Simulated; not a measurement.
# PtCdN6C6, a composed functional: a self-consistent calculation at fixed positions

Program: an electronic-structure code (development build), plane waves with its own PAW datasets. The cell is strained, with displaced atoms. It was generated, and needn't be a real material.

## Input

Lengths are in Å, energies in eV and positions fractional. Keys for the starting density, mixing and convergence are left out.

```yaml
crystal:
  lattice:
    - [-0.09372014, 5.40479157, 5.39723307]
    - [5.35766252, -0.07223104, 5.37574397]
    - [5.36832076, 5.39396072, -0.08288929]
  atoms:
    - { symbol: Pt, position: [0.99202147, 0.01083471, 0.98644939] }
    - { symbol: Cd, position: [0.49461768, 0.51166346, 0.50218405] }
    - { symbol: "N", position: [0.29395257, 0.28363764, 0.71118967] }
    - { symbol: "N", position: [0.70691518, 0.73307523, 0.28692972] }
    - { symbol: "N", position: [0.71461015, 0.27902659, 0.28551073] }
    - { symbol: "N", position: [0.28655309, 0.69218293, 0.72596293] }
    - { symbol: "N", position: [0.28015327, 0.70945548, 0.28495334] }
    - { symbol: "N", position: [0.7080837, 0.27872614, 0.71461446] }
    - { symbol: C, position: [0.18912788, 0.17407677, 0.83366647] }
    - { symbol: C, position: [0.80764658, 0.83159566, 0.18714684] }
    - { symbol: C, position: [0.8220794, 0.18708519, 0.2005373] }
    - { symbol: C, position: [0.17897749, 0.81280355, 0.83893857] }
    - { symbol: C, position: [0.18176765, 0.81400972, 0.19008865] }
    - { symbol: C, position: [0.82098529, 0.19882351, 0.78508134] }
kpoints:
  mp_grid: { grid: [3, 3, 3], shift: [0.5, 0.5, 0.5] }
magnetization:
  spin_polarized: false
scf:
  occupations: { method: cold, width: 0.0491 }
  lower_state_search: "off"
hamiltonian:
  pseudopotentials: { kind: paw }
  xc: { exchange: { b88: 0.28, rpbe: 0.72 }, correlation: pbe }
basis:
  ecutwfc: 420
```

## Result

- Free energy: -24623.3566 eV per cell, -1758.8112 eV per atom (its zero depends on the PAW datasets)
- Energy extrapolated to zero smearing: -24623.3566 eV per cell
- Valence electrons: 92
- k-points at the start of the run: 14
- Spin: not polarised

Electrons near each atom are the smooth valence density's integral over a sphere (radii in Å: Pt 1.40, Cd 1.40, N 1.02, C 1.06). The spheres may overlap, only waves up to 11 Å⁻¹ are summed, and the values aren't ionic charges.

| Atom | Electrons |
|---|---|
| Pt 1 | 17.84 |
| Cd 2 | 18.65 |
| N 3 | 5.28 |
| N 4 | 5.52 |
| N 5 | 5.84 |
| N 6 | 5.09 |
| N 7 | 5.60 |
| N 8 | 5.73 |
| C 9 | 4.68 |
| C 10 | 5.04 |
| C 11 | 5.45 |
| C 12 | 4.42 |
| C 13 | 5.04 |
| C 14 | 5.30 |

Long-wave Fourier components of the smooth valence density, as its integral over the cell times exp(-iG·r), in electrons:

| h k l | d, Å | Re | Im |
|---|---|---|---|
| 1 0 0 | 6.312 | -0.40 | 0.17 |
| 0 0 1 | 6.295 | -0.18 | 1.22 |
| 0 1 0 | 6.278 | 0.28 | -0.21 |
| 1 1 1 | 6.168 | -0.45 | 1.35 |
| 1 0 1 | 5.435 | 50.3 | 0.23 |
| 1 1 0 | 5.427 | 50.9 | 0.67 |
| 0 1 1 | 5.409 | 50.8 | -1.50 |
| 1 0 -1 | 3.869 | 20.3 | -0.78 |
| 1 -1 0 | 3.864 | 19.8 | 4.28 |
| 0 1 -1 | 3.862 | 19.4 | -0.69 |
| 2 1 1 | 3.818 | 19.6 | 0.60 |
| 1 1 2 | 3.804 | 18.9 | -0.35 |
| 1 2 1 | 3.794 | 19.8 | -0.52 |
| 1 1 -1 | 3.295 | -2.11 | -1.36 |

This state isn't known to be the ground state.
